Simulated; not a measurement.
# KZn4As3, a composed functional: a self-consistent calculation at fixed positions

Program: an electronic-structure code (development build), plane waves with its own PAW datasets. The cell is a known structure type with other elements put in, at an estimated volume. It was generated, and needn't be a real material.

## Input

Lengths are in Å, energies in eV and positions fractional. Keys for the starting density, mixing and convergence are left out.

```yaml
crystal:
  lattice:
    - [4.153921, 0.0, 0.0]
    - [-2.07696, 3.597402, 0.0]
    - [0.0, -2.398265, 11.700341]
  atoms:
    - { symbol: K, position: [0.5, 0.0, 0.5] }
    - { symbol: Zn, position: [0.30324, 0.60648, 0.90972] }
    - { symbol: Zn, position: [0.69676, 0.39352, 0.09028] }
    - { symbol: Zn, position: [0.08656, 0.17312, 0.25968] }
    - { symbol: Zn, position: [0.91344, 0.82688, 0.74032] }
    - { symbol: As, position: [0.23407, 0.46814, 0.70221] }
    - { symbol: As, position: [0.76593, 0.53186, 0.29779] }
    - { symbol: As, position: [0.0, 0.0, 0.0] }
kpoints:
  mp_grid: { grid: [3, 3, 1], shift: [0, 0, 0] }
magnetization:
  spin_polarized: false
scf:
  occupations: { method: fermi_dirac, width: 0.0294 }
hamiltonian:
  pseudopotentials: { kind: paw }
  xc:
    exchange: pbe
    correlation: pbe
    exx: { coeff: 0.243, omega: 0.172 }
basis:
  ecutwfc: 420
```

## Result

The hybrid ran on the mesh above. Its free energy and density were then corrected to a 5×5×2 mesh, by adding the change that a PBE run showed between the two meshes.

- Free energy: -29389.1091 eV per cell, -3673.6386 eV per atom (its zero depends on the PAW datasets)
- Valence electrons: 102
- k-points at the start of the run: 4
- Spin: not polarised

Electrons near each atom are the smooth valence density's integral over a sphere (radii in Å: K 1.40, Zn 1.40, As 1.40). The spheres may overlap, only waves up to 11 Å⁻¹ are summed, and the values aren't ionic charges.

| Atom | Electrons |
|---|---|
| K 1 | 7.81 |
| Zn 2 | 11.25 |
| Zn 3 | 11.25 |
| Zn 4 | 11.35 |
| Zn 5 | 11.35 |
| As 6 | 14.30 |
| As 7 | 14.30 |
| As 8 | 14.22 |

Long-wave Fourier components of the smooth valence density, as its integral over the cell times exp(-iG·r), in electrons:

| h k l | d, Å | Re | Im |
|---|---|---|---|
| 0 0 1 | 11.700 | 15.6 | 0.00 |
| 0 0 2 | 5.850 | -13.7 | 0.00 |
| 0 0 3 | 3.900 | 25.1 | 0.00 |
| 0 1 -1 | 3.579 | 17.3 | 0.00 |
| 1 0 0 | 3.579 | 17.3 | 0.00 |
| 1 -1 0 | 3.579 | 17.3 | 0.00 |
| 0 1 0 | 3.524 | -10.8 | 0.00 |
| 1 0 -1 | 3.524 | -10.8 | 0.00 |
| 1 -1 1 | 3.524 | -10.8 | 0.00 |
| 0 1 -2 | 3.329 | 30.2 | 0.00 |
| 1 0 1 | 3.329 | 30.2 | 0.00 |
| 1 -1 -1 | 3.329 | 30.2 | 0.00 |
| 0 1 1 | 3.201 | -17.9 | 0.00 |
| 1 -1 2 | 3.201 | -17.9 | 0.00 |

This state isn't known to be the ground state.
